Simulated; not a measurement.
# F6Cs2Cu, PBE with spin-orbit coupling: a self-consistent calculation at fixed positions

Program: an electronic-structure code (development build), plane waves with its own PAW datasets. The cell is strained, with displaced atoms. It was generated, and needn't be a real material.

## Input

Lengths are in Å, energies in eV and positions fractional. Keys for the starting density, mixing and convergence are left out.

```yaml
crystal:
  lattice:
    - [-3.149452, 3.149662, 4.450723]
    - [3.149916, -3.149775, 4.451131]
    - [3.149382, 3.149705, -4.450802]
  atoms:
    - { symbol: F, position: [0.177302, 0.180724, 0.974589] }
    - { symbol: F, position: [0.814278, 0.807698, 0.006301] }
    - { symbol: F, position: [0.185968, 0.181186, 0.385386] }
    - { symbol: F, position: [0.199793, 0.814369, 0.989024] }
    - { symbol: F, position: [0.792442, 0.761406, 0.568053] }
    - { symbol: F, position: [0.814229, 0.173295, 0.024142] }
    - { symbol: Cs, position: [0.802384, 0.264484, 0.532619] }
    - { symbol: Cs, position: [0.260554, 0.760033, 0.514799] }
    - { symbol: Cu, position: [0.017913, 0.026188, 0.005468] }
kpoints:
  mp_grid: { grid: [4, 4, 4], shift: [0.0, 0.0, 0.0] }
magnetization:
  noncollinear: true
  spin_orbit: true
scf:
  occupations: { method: fermi_dirac }
hamiltonian:
  pseudopotentials: { kind: paw_fr }
  xc: pbe
basis:
  ecutwfc: 420
```

## Result

- Free energy: -22824.2187 eV per cell, -2536.0243 eV per atom (its zero depends on the PAW datasets)
- Energy extrapolated to zero smearing: -22824.1288 eV per cell
- Valence electrons: 79
- k-points at the start of the run: 36
- Spin: spinor wavefunctions, with every site's spin moment under 0.01 μB

Electrons near each atom are the smooth valence density's integral over a sphere (radii in Å: F 0.96, Cs 1.40, Cu 1.40). The spheres may overlap, only waves up to 11 Å⁻¹ are summed, and the values aren't ionic charges.

| Atom | Electrons |
|---|---|
| F 1 | 6.92 |
| F 2 | 6.65 |
| F 3 | 6.75 |
| F 4 | 6.70 |
| F 5 | 6.64 |
| F 6 | 6.83 |
| Cs 7 | 6.70 |
| Cs 8 | 6.69 |
| Cu 9 | 22.68 |

Long-wave Fourier components of the smooth valence density, as its integral over the cell times exp(-iG·r), in electrons:

| h k l | d, Å | Re | Im |
|---|---|---|---|
| 0 1 0 | 5.142 | 30.2 | -1.59 |
| 0 1 -1 | 5.142 | 30.9 | -1.55 |
| 1 0 0 | 5.142 | 32.5 | -1.86 |
| 1 0 -1 | 5.142 | 26.3 | -1.67 |
| 1 -1 0 | 4.454 | 22.3 | 1.26 |
| 0 0 1 | 4.454 | 20.3 | -0.32 |
| 1 1 -1 | 4.451 | 20.9 | -0.87 |
| 1 -1 1 | 3.150 | 16.1 | -0.39 |
| 1 -1 -1 | 3.150 | 13.9 | 3.55 |
| 0 2 -1 | 3.149 | 16.8 | -2.65 |
| 1 1 0 | 3.148 | 14.7 | -8.58 |
| 1 1 -2 | 3.148 | 12.8 | -1.07 |
| 2 0 -1 | 3.148 | 14.4 | -3.95 |
| 1 -2 0 | 2.686 | 8.31 | 3.44 |

A later search on this cell and these settings reached a state 12 meV per atom lower, so the state above isn't the ground state.
